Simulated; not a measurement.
# Hg8Tl16, PBE: a self-consistent calculation at fixed positions

Program: an electronic-structure code (development build), plane waves with its own PAW datasets. The cell is a slab in vacuum. It was generated, and needn't be a real material.

## Input

Lengths are in Å, energies in eV and positions fractional. Keys for the starting density, mixing and convergence are left out.

```yaml
crystal:
  lattice:
    - [6.671511, 0.0, 0.0]
    - [-0.007271, -6.634307, 0.0]
    - [0.0, 0.0, 29.49684204]
  atoms:
    - { symbol: Hg, position: [0.994413, 0.017286, 0.28816644] }
    - { symbol: Hg, position: [0.986274, 0.989259, 0.51251423] }
    - { symbol: Hg, position: [0.503841, 0.484618, 0.29332822] }
    - { symbol: Hg, position: [0.490154, 0.499487, 0.51613829] }
    - { symbol: Hg, position: [0.495424, 0.98519, 0.40617579] }
    - { symbol: Hg, position: [0.488558, 0.998818, 0.62865148] }
    - { symbol: Hg, position: [0.979867, 0.507937, 0.40324366] }
    - { symbol: Hg, position: [0.991646, 0.485441, 0.62667472] }
    - { symbol: Tl, position: [0.356586, 0.398933, 0.37745091] }
    - { symbol: Tl, position: [0.365606, 0.375771, 0.60102528] }
    - { symbol: Tl, position: [0.112984, 0.867219, 0.42972202] }
    - { symbol: Tl, position: [0.089823, 0.89776, 0.65644768] }
    - { symbol: Tl, position: [0.875112, 0.616975, 0.31561703] }
    - { symbol: Tl, position: [0.864665, 0.611221, 0.54251128] }
    - { symbol: Tl, position: [0.597634, 0.121844, 0.48668636] }
    - { symbol: Tl, position: [0.581423, 0.113921, 0.71066956] }
    - { symbol: Tl, position: [0.605303, 0.614817, 0.43279113] }
    - { symbol: Tl, position: [0.58527, 0.629966, 0.65777114] }
    - { symbol: Tl, position: [0.903698, 0.108294, 0.37729707] }
    - { symbol: Tl, position: [0.864616, 0.105792, 0.60192444] }
    - { symbol: Tl, position: [0.105327, 0.385237, 0.48536219] }
    - { symbol: Tl, position: [0.075813, 0.395539, 0.71183356] }
    - { symbol: Tl, position: [0.350852, 0.867778, 0.31752495] }
    - { symbol: Tl, position: [0.364712, 0.906618, 0.53807656] }
kpoints:
  mp_grid: { grid: [3, 3, 1], shift: [0.0, 0.5, 0.0] }
magnetization:
  spin_polarized: false
scf:
  occupations: { method: gaussian, width: 0.0293 }
  lower_state_search: "off"
hamiltonian:
  pseudopotentials: { kind: paw }
  xc: pbe
efield:
  axis: 3
  dipole_correction: true
  amplitude: 0.282
basis:
  ecutwfc: 420
```

## Result

- Free energy: -293601.2075 eV per cell, -12233.3836 eV per atom (its zero depends on the PAW datasets)
- Energy extrapolated to zero smearing: -293601.2075 eV per cell
- Valence electrons: 368
- k-points at the start of the run: 5
- Spin: not polarised

Electrons near each atom are the smooth valence density's integral over a sphere (radii in Å: Hg 1.40, Tl 1.40). The spheres may overlap, only waves up to 11 Å⁻¹ are summed, and the values aren't ionic charges.

| Atom | Electrons |
|---|---|
| Hg 1 | 18.62 |
| Hg 2 | 18.81 |
| Hg 3 | 18.64 |
| Hg 4 | 18.83 |
| Hg 5 | 18.80 |
| Hg 6 | 18.88 |
| Hg 7 | 18.89 |
| Hg 8 | 18.82 |
| Tl 9 | 11.42 |
| Tl 10 | 11.44 |
| Tl 11 | 11.52 |
| Tl 12 | 11.37 |
| Tl 13 | 11.33 |
| Tl 14 | 11.44 |
| Tl 15 | 11.51 |
| Tl 16 | 11.26 |
| Tl 17 | 11.49 |
| Tl 18 | 11.35 |
| Tl 19 | 11.43 |
| Tl 20 | 11.48 |
| Tl 21 | 11.42 |
| Tl 22 | 11.25 |
| Tl 23 | 11.31 |
| Tl 24 | 11.46 |

Long-wave Fourier components of the smooth valence density, as its integral over the cell times exp(-iG·r), in electrons:

| h k l | d, Å | Re | Im |
|---|---|---|---|
| 0 0 1 | 29.497 | -254 | -15.1 |
| 0 0 2 | 14.748 | 39.6 | 5.61 |
| 0 0 3 | 9.832 | 66.5 | 11.9 |
| 0 0 4 | 7.374 | -27.5 | -4.37 |
| 1 0 0 | 6.671 | 2.72 | -1.34 |
| 0 1 0 | 6.634 | 0.13 | 0.38 |
| 1 0 1 | 6.507 | -1.63 | -2.28 |
| 1 0 -1 | 6.507 | 0.65 | 4.71 |
| 0 1 1 | 6.473 | 15.6 | -0.51 |
| 0 1 -1 | 6.473 | -15.6 | -5.18 |
| 1 0 2 | 6.079 | -0.81 | 2.35 |
| 1 0 -2 | 6.079 | -4.59 | -3.09 |
| 0 1 2 | 6.050 | -9.22 | -0.13 |
| 0 1 -2 | 6.050 | 9.85 | 7.46 |

This state isn't known to be the ground state.
